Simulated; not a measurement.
# RuSi2Ir2, a composed functional: a self-consistent calculation at fixed positions

Program: an electronic-structure code (development build), plane waves with its own PAW datasets. The cell is a known structure type with other elements put in, then strained and with its atoms displaced. It was generated, and needn't be a real material.

## Input

Lengths are in Å, energies in eV and positions fractional. Keys for the starting density, mixing and convergence are left out.

```yaml
crystal:
  lattice:
    - [0.005707, 3.760334, -0.018059]
    - [3.858792, 0.005707, -0.003037]
    - [1.936018, 1.905423, -4.799746]
  atoms:
    - { symbol: Ru, position: [0.974205, 0.023805, 0.001757] }
    - { symbol: Si, position: [0.428175, 0.416485, 0.199719] }
    - { symbol: Si, position: [0.604501, 0.583441, 0.768214] }
    - { symbol: Ir, position: [0.74462, 0.290422, 0.458041] }
    - { symbol: Ir, position: [0.200645, 0.757336, 0.515012] }
kpoints:
  mp_grid: { grid: [5, 5, 4], shift: [0.5, 0.5, 0.5] }
magnetization:
  spin_polarized: false
scf:
  occupations: { method: fermi_dirac }
  lower_state_search: "off"
hamiltonian:
  pseudopotentials: { kind: paw }
  xc: { exchange: r2scan, correlation: pbesol }
basis:
  ecutwfc: 500
```

## Result

- Free energy: -31104.1798 eV per cell, -6220.8360 eV per atom (its zero depends on the PAW datasets)
- Energy extrapolated to zero smearing: -31104.1067 eV per cell
- Valence electrons: 58
- k-points at the start of the run: 50
- Spin: not polarised

Electrons near each atom are the smooth valence density's integral over a sphere (radii in Å: Ru 1.40, Si 1.40, Ir 1.40). The spheres may overlap, only waves up to 11 Å⁻¹ are summed, and the values aren't ionic charges.

| Atom | Electrons |
|---|---|
| Ru 1 | 14.92 |
| Si 2 | 4.73 |
| Si 3 | 4.74 |
| Ir 4 | 16.64 |
| Ir 5 | 16.57 |

Long-wave Fourier components of the smooth valence density, as its integral over the cell times exp(-iG·r), in electrons:

| h k l | d, Å | Re | Im |
|---|---|---|---|
| 0 0 1 | 4.789 | -12.7 | -2.31 |
| 0 1 1 | 3.581 | 6.99 | -1.91 |
| 0 1 0 | 3.577 | 5.68 | -1.30 |
| 1 0 1 | 3.511 | 9.55 | 1.92 |
| 1 0 0 | 3.489 | 11.2 | 2.62 |
| 1 1 1 | 2.697 | -7.50 | -1.93 |
| 1 -1 0 | 2.689 | -7.06 | -3.22 |
| 0 1 2 | 2.462 | 12.4 | -1.17 |
| 0 1 -1 | 2.458 | 12.5 | -2.17 |
| 1 0 2 | 2.445 | 4.97 | -0.05 |
| 1 0 -1 | 2.422 | 3.01 | 0.83 |
| 0 0 2 | 2.394 | 20.9 | 2.05 |
| 1 1 2 | 2.358 | 21.9 | 2.78 |
| 1 -1 1 | 2.350 | 20.8 | 8.08 |

This state isn't known to be the ground state.
